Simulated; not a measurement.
# Pb4Mn2F2Cl2, r2SCAN0: a self-consistent calculation at fixed positions

Program: an electronic-structure code (development build), plane waves with its own PAW datasets. The cell is a known structure type with other elements put in, at an estimated volume. It was generated, and needn't be a real material.

## Input

Lengths are in Å, energies in eV and positions fractional. Keys for the starting density, mixing and convergence are left out.

```yaml
crystal:
  lattice:
    - [-5.902236, 0.0, 0.0]
    - [0.0, -5.902236, 0.0]
    - [0.0, 2.951118, 6.469661]
  atoms:
    - { symbol: Pb, position: [0.7771, 0.89635, 0.2927] }
    - { symbol: Pb, position: [0.2229, 0.39635, 0.2927] }
    - { symbol: Pb, position: [0.7771, 0.60365, 0.7073] }
    - { symbol: Pb, position: [0.2229, 0.10365, 0.7073] }
    - { symbol: Mn, position: [0.0, 0.25, 0.5] }
    - { symbol: Mn, position: [0.0, 0.75, 0.5] }
    - { symbol: F, position: [0.5, 0.25, 0.5] }
    - { symbol: F, position: [0.5, 0.75, 0.5] }
    - { symbol: Cl, position: [0.7742, 0.25, 0.0] }
    - { symbol: Cl, position: [0.2258, 0.75, 0.0] }
kpoints:
  mp_grid: { grid: [2, 2, 2], shift: [0, 0, 0] }
magnetization:
  spin_polarized: false
scf:
  occupations: { method: gaussian, width: 0.0744 }
hamiltonian:
  pseudopotentials: { kind: paw }
  xc: r2scan0
basis:
  ecutwfc: 500
```

## Result

The hybrid ran on the mesh above. Its free energy and density were then corrected to a 3×4×3 mesh, by adding the change that an r2SCAN run showed between the two meshes.

- Free energy: -59252.0611 eV per cell, -5925.2061 eV per atom (its zero depends on the PAW datasets)
- Valence electrons: 114
- k-points at the start of the run: 6
- Spin: not polarised

Electrons near each atom are the smooth valence density's integral over a sphere (radii in Å: Pb 1.40, Mn 1.40, F 0.96, Cl 1.28). The spheres may overlap, only waves up to 11 Å⁻¹ are summed, and the values aren't ionic charges.

| Atom | Electrons |
|---|---|
| Pb 1 | 12.09 |
| Pb 2 | 12.09 |
| Pb 3 | 12.09 |
| Pb 4 | 12.09 |
| Mn 5 | 15.05 |
| Mn 6 | 15.05 |
| F 7 | 6.70 |
| F 8 | 6.70 |
| Cl 9 | 6.15 |
| Cl 10 | 6.15 |

Long-wave Fourier components of the smooth valence density, as its integral over the cell times exp(-iG·r), in electrons:

| h k l | d, Å | Re | Im |
|---|---|---|---|
| 0 0 1 | 6.470 | -41.1 | 0.00 |
| 1 0 0 | 5.902 | 23.4 | 0.00 |
| 1 0 1 | 4.360 | -12.9 | 0.00 |
| 1 0 -1 | 4.360 | -12.9 | 0.00 |
| 1 1 0 | 3.972 | -13.0 | 0.00 |
| 1 1 -1 | 3.972 | -13.0 | 0.00 |
| 1 -1 0 | 3.972 | 13.0 | 0.00 |
| 1 -1 1 | 3.972 | 13.0 | 0.00 |
| 0 0 2 | 3.235 | 13.9 | 0.00 |
| 1 1 1 | 2.999 | 34.2 | 0.00 |
| 1 1 -2 | 2.999 | 34.2 | 0.00 |
| 1 -1 2 | 2.999 | -34.2 | 0.00 |
| 1 -1 -1 | 2.999 | -34.2 | 0.00 |
| 0 2 -1 | 2.951 | -4.88 | 0.00 |

This state isn't known to be the ground state.
